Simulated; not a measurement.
# Si4Pr4, a composed functional: a self-consistent calculation at fixed positions

Program: an electronic-structure code (development build), plane waves with its own PAW datasets. The cell is a known structure type with other elements put in, at an estimated volume. It was generated, and needn't be a real material.

## Input

Lengths are in Å, energies in eV and positions fractional. Keys for the starting density, mixing and convergence are left out.

```yaml
crystal:
  lattice:
    - [8.370277, 0.0, 0.0]
    - [0.0, 3.988593, 0.0]
    - [0.0, 0.0, 6.002151]
  atoms:
    - { symbol: Si, position: [0.0336, 0.25, 0.6205] }
    - { symbol: Si, position: [0.4664, 0.75, 0.1205] }
    - { symbol: Si, position: [0.5336, 0.25, 0.8795] }
    - { symbol: Si, position: [0.9664, 0.75, 0.3795] }
    - { symbol: Pr, position: [0.1794, 0.25, 0.113] }
    - { symbol: Pr, position: [0.3206, 0.75, 0.613] }
    - { symbol: Pr, position: [0.6794, 0.25, 0.387] }
    - { symbol: Pr, position: [0.8206, 0.75, 0.887] }
kpoints:
  mp_grid: { grid: [2, 5, 3], shift: [0.5, 0.0, 0.0] }
magnetization:
  spin_polarized: false
scf:
  occupations: { method: fermi_dirac }
  lower_state_search: "off"
hamiltonian:
  pseudopotentials: { kind: paw }
  xc:
    exchange: { pbe: { weight: 1.0, kappa: 0.464, mu: 0.1068 } }
    correlation: pbe
basis:
  ecutwfc: 420
```

## Result

- Free energy: -29695.1899 eV per cell, -3711.8987 eV per atom (its zero depends on the PAW datasets)
- Energy extrapolated to zero smearing: -29694.2999 eV per cell
- Valence electrons: 68
- k-points at the start of the run: 6
- Spin: not polarised

Electrons near each atom are the smooth valence density's integral over a sphere (radii in Å: Si 1.40, Pr 1.40). The spheres may overlap, only waves up to 11 Å⁻¹ are summed, and the values aren't ionic charges.

| Atom | Electrons |
|---|---|
| Si 1 | 3.27 |
| Si 2 | 3.27 |
| Si 3 | 3.27 |
| Si 4 | 3.27 |
| Pr 5 | 10.38 |
| Pr 6 | 10.38 |
| Pr 7 | 10.38 |
| Pr 8 | 10.38 |

Long-wave Fourier components of the smooth valence density, as its integral over the cell times exp(-iG·r), in electrons:

| h k l | d, Å | Re | Im |
|---|---|---|---|
| 1 0 1 | 4.878 | 4.71 | 0.00 |
| 1 0 -1 | 4.878 | 4.71 | 0.00 |
| 2 0 0 | 4.185 | -12.8 | 0.00 |
| 2 0 1 | 3.433 | -11.7 | 0.00 |
| 2 0 -1 | 3.433 | 11.7 | 0.00 |
| 0 1 1 | 3.322 | -12.6 | 0.00 |
| 0 1 -1 | 3.322 | 12.6 | 0.00 |
| 1 1 1 | 3.088 | -15.0 | 0.00 |
| 1 1 -1 | 3.088 | -15.0 | 0.00 |
| 1 -1 1 | 3.088 | 15.0 | 0.00 |
| 1 -1 -1 | 3.088 | 15.0 | 0.00 |
| 0 0 2 | 3.001 | 3.31 | 0.00 |
| 2 1 0 | 2.887 | -17.7 | 0.00 |
| 2 -1 0 | 2.887 | 17.7 | 0.00 |

This state isn't known to be the ground state.
